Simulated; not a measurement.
# V2LaSi2, r2SCAN with spin-orbit coupling: a self-consistent calculation at fixed positions

Program: an electronic-structure code (development build), plane waves with its own PAW datasets. The cell is a known structure type with other elements put in, at an estimated volume. It was generated, and needn't be a real material.

## Input

Lengths are in Å, energies in eV and positions fractional. Keys for the starting density, mixing and convergence are left out.

```yaml
crystal:
  lattice:
    - [0.0, 4.144483, 0.0]
    - [4.144483, 0.0, 0.0]
    - [2.072241, 2.072241, -4.898025]
  atoms:
    - { symbol: V, position: [0.75, 0.25, 0.5], spin: 2, spin_axis: [-0.0358, -0.02726, 0.99899] }
    - { symbol: V, position: [0.25, 0.75, 0.5], spin: 2, spin_axis: [-0.0358, -0.02726, 0.99899] }
    - { symbol: La, position: [0.0, 0.0, 0.0] }
    - { symbol: Si, position: [0.375, 0.375, 0.25] }
    - { symbol: Si, position: [0.625, 0.625, 0.75] }
kpoints:
  mp_grid: { grid: [5, 5, 4], shift: [0.0, 0.0, 0.5] }
magnetization:
  noncollinear: true
  spin_orbit: true
scf:
  occupations: { method: fermi_dirac }
hamiltonian:
  pseudopotentials: { kind: paw_fr }
  xc: r2scan
basis:
  ecutwfc: 500
```

## Result

- Free energy: -13362.6758 eV per cell, -2672.5352 eV per atom (its zero depends on the PAW datasets)
- Energy extrapolated to zero smearing: -13362.5852 eV per cell
- Valence electrons: 45
- k-points at the start of the run: 100 (the crystal's symmetry wasn't imposed)
- Spin: spinor wavefunctions
- Total spin moment of the cell: about (0.0, 0.0, 0.0) μB

Electrons near each atom are the smooth valence density's integral over a sphere (radii in Å: V 1.40, La 1.40, Si 1.40). The spheres may overlap, only waves up to 11 Å⁻¹ are summed, and the values aren't ionic charges. The spin moments are the program's own, under a smooth weight round each atom that overlaps its neighbours', so an atom can show some of a neighbour's spin and they needn't add up to the total.

| Atom | Electrons | Spin moment (x, y, z), μB |
|---|---|---|
| V 1 | 12.49 | 0.04, 0.03, -1.08 |
| V 2 | 12.49 | -0.04, -0.03, 1.08 |
| La 3 | 8.33 | 0.00, 0.00, 0.00 |
| Si 4 | 3.90 | 0.00, 0.00, 0.00 |
| Si 5 | 3.90 | 0.00, 0.00, 0.00 |

Long-wave Fourier components of the smooth valence density, as its integral over the cell times exp(-iG·r), in electrons:

| h k l | d, Å | Re | Im |
|---|---|---|---|
| 0 0 1 | 4.898 | -14.4 | 0.00 |
| 0 1 0 | 3.817 | 3.01 | 0.00 |
| 1 0 0 | 3.817 | 3.01 | 0.00 |
| 0 1 1 | 3.817 | 3.01 | 0.00 |
| 1 0 1 | 3.817 | 3.01 | 0.00 |
| 1 -1 0 | 2.931 | -10.5 | 0.00 |
| 1 1 1 | 2.931 | -10.5 | 0.00 |
| 0 1 -1 | 2.565 | 3.91 | 0.00 |
| 1 0 -1 | 2.565 | 3.91 | 0.00 |
| 0 1 2 | 2.565 | 3.91 | 0.00 |
| 1 0 2 | 2.565 | 3.91 | 0.00 |
| 1 1 0 | 2.515 | 17.1 | 0.00 |
| 1 -1 1 | 2.515 | 17.1 | 0.00 |
| 1 -1 -1 | 2.515 | 17.1 | 0.00 |

This state isn't known to be the ground state.
